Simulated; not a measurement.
# La2Pd4O8, r2SCAN: a self-consistent calculation at fixed positions

Program: an electronic-structure code (development build), plane waves with its own PAW datasets. The cell is a known structure type with other elements put in, at an estimated volume. It was generated, and needn't be a real material.

## Input

Lengths are in Å, energies in eV and positions fractional. Keys for the starting density, mixing and convergence are left out.

```yaml
crystal:
  lattice:
    - [0.0, 6.009453, 0.0]
    - [6.009453, 0.0, 0.0]
    - [3.004727, 3.004727, -5.040501]
  atoms:
    - { symbol: La, position: [0.375, 0.125, 0.75] }
    - { symbol: La, position: [0.625, 0.875, 0.25] }
    - { symbol: Pd, position: [0.5, 0.5, 0.0] }
    - { symbol: Pd, position: [0.0, 0.5, 0.5] }
    - { symbol: Pd, position: [0.0, 0.5, 0.0] }
    - { symbol: Pd, position: [0.0, 0.0, 0.5] }
    - { symbol: O, position: [0.3714, 0.4786, 0.35] }
    - { symbol: O, position: [0.9786, 0.2786, 0.85] }
    - { symbol: O, position: [0.7786, 0.1714, 0.35] }
    - { symbol: O, position: [0.6714, 0.8714, 0.85] }
    - { symbol: O, position: [0.6286, 0.5214, 0.65] }
    - { symbol: O, position: [0.0214, 0.7214, 0.15] }
    - { symbol: O, position: [0.2214, 0.8286, 0.65] }
    - { symbol: O, position: [0.3286, 0.1286, 0.15] }
kpoints:
  mp_grid: { grid: [4, 4, 4], shift: [0.0, 0.0, 0.0] }
magnetization:
  spin_polarized: false
scf:
  occupations: { method: fermi_dirac }
  lower_state_search: "off"
hamiltonian:
  pseudopotentials: { kind: paw }
  xc: r2scan
basis:
  ecutwfc: 500
```

## Result

- Free energy: -45024.9666 eV per cell, -3216.0690 eV per atom (its zero depends on the PAW datasets)
- Energy extrapolated to zero smearing: -45024.8342 eV per cell
- Valence electrons: 142
- k-points at the start of the run: 14
- Spin: not polarised

Electrons near each atom are the smooth valence density's integral over a sphere (radii in Å: La 1.40, Pd 1.40, O 0.95). The spheres may overlap, only waves up to 11 Å⁻¹ are summed, and the values aren't ionic charges.

| Atom | Electrons |
|---|---|
| La 1 | 8.20 |
| La 2 | 8.20 |
| Pd 3 | 17.55 |
| Pd 4 | 17.55 |
| Pd 5 | 17.55 |
| Pd 6 | 17.55 |
| O 7 | 5.70 |
| O 8 | 5.70 |
| O 9 | 5.70 |
| O 10 | 5.70 |
| O 11 | 5.70 |
| O 12 | 5.70 |
| O 13 | 5.70 |
| O 14 | 5.70 |

Long-wave Fourier components of the smooth valence density, as the integral over the cell of the density times exp(-iG·r), in electrons:

| h k l | d, Å | Re | Im |
|---|---|---|---|
| 0 1 0 | 5.162 | -20.0 | 0.00 |
| 1 0 0 | 5.162 | 20.0 | 0.00 |
| 0 1 1 | 5.162 | -20.0 | 0.00 |
| 1 0 1 | 5.162 | -20.0 | 0.00 |
| 1 1 2 | 3.249 | 4.16 | 0.00 |
| 1 -1 1 | 3.249 | 4.16 | 0.00 |
| 1 -1 -1 | 3.249 | -4.16 | 0.00 |
| 1 1 0 | 3.249 | -4.16 | 0.00 |
| 0 2 1 | 3.005 | -13.0 | 0.00 |
| 2 0 1 | 3.005 | 13.0 | 0.00 |
| 0 1 2 | 2.933 | -17.5 | 0.00 |
| 0 1 -1 | 2.933 | -17.5 | 0.00 |
| 1 0 2 | 2.933 | 17.5 | 0.00 |
| 1 0 -1 | 2.933 | -17.5 | 0.00 |

This state isn't known to be the ground state.
